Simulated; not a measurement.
# BrI2OLi5, r2SCAN: a self-consistent calculation at fixed positions

Program: an electronic-structure code (development build), plane waves with its own PAW datasets. The cell is a crystal's, with a point defect. It was generated, and needn't be a real material.

## Input

Lengths are in Å, energies in eV and positions fractional. Keys for the starting density, mixing and convergence are left out.

```yaml
crystal:
  lattice:
    - [-0.042535, 4.640529, 4.59357]
    - [4.607716, -0.00298, 4.554015]
    - [4.588574, 4.581832, 0.016162]
  atoms:
    - { symbol: Br, position: [0.000778, 0.010887, 0.991188] }
    - { symbol: I, position: [0.744247, 0.750025, 0.738639] }
    - { symbol: I, position: [0.268793, 0.240529, 0.241367] }
    - { symbol: O, position: [0.508787, 0.512844, 0.472815] }
    - { symbol: Li, position: [0.686915, 0.319125, 0.695791] }
    - { symbol: Li, position: [0.313969, 0.682768, 0.320081] }
    - { symbol: Li, position: [0.328536, 0.682898, 0.694773] }
    - { symbol: Li, position: [0.683815, 0.689416, 0.310837] }
    - { symbol: Li, position: [0.294856, 0.328219, 0.693044] }
kpoints:
  mp_grid: { grid: [4, 4, 4], shift: [0.0, 0.0, 0.0] }
magnetization:
  spin_polarized: false
scf:
  occupations: { method: fermi_dirac }
  lower_state_search: "off"
hamiltonian:
  pseudopotentials: { kind: paw }
  xc: r2scan
total_charge: 2
basis:
  ecutwfc: 500
```

## Result

- Free energy: -19457.7284 eV per cell, -2161.9698 eV per atom (its zero depends on the PAW datasets)
- Energy extrapolated to zero smearing: -19457.5564 eV per cell
- Valence electrons: 60
- k-points at the start of the run: 36
- Spin: not polarised

Electrons near each atom are the smooth valence density's integral over a sphere (radii in Å: Br 1.40, I 1.40, O 0.95, Li 1.40). The spheres may overlap, only waves up to 11 Å⁻¹ are summed, and the values aren't ionic charges.

| Atom | Electrons |
|---|---|
| Br 1 | 5.85 |
| I 2 | 14.86 |
| I 3 | 14.86 |
| O 4 | 5.77 |
| Li 5 | 2.88 |
| Li 6 | 3.72 |
| Li 7 | 3.01 |
| Li 8 | 3.74 |
| Li 9 | 2.95 |

Long-wave Fourier components of the smooth valence density, as its integral over the cell times exp(-iG·r), in electrons:

| h k l | d, Å | Re | Im |
|---|---|---|---|
| 1 0 0 | 5.365 | -7.18 | -1.73 |
| 0 1 0 | 5.303 | -4.51 | 2.35 |
| 1 1 1 | 5.299 | -3.08 | 2.09 |
| 0 0 1 | 5.274 | -4.91 | 1.53 |
| 0 1 1 | 4.619 | -8.81 | -4.12 |
| 1 0 1 | 4.612 | -12.5 | 0.40 |
| 1 1 0 | 4.565 | -12.5 | -1.08 |
| 1 -1 0 | 3.286 | 29.8 | 0.79 |
| 2 1 1 | 3.264 | 26.0 | -0.39 |
| 1 0 -1 | 3.255 | 29.1 | -2.18 |
| 1 1 2 | 3.242 | 28.8 | 2.75 |
| 1 2 1 | 3.239 | 29.2 | -0.09 |
| 0 1 -1 | 3.225 | 26.1 | -2.22 |
| 2 0 1 | 2.800 | 2.10 | -1.89 |

This state isn't known to be the ground state.
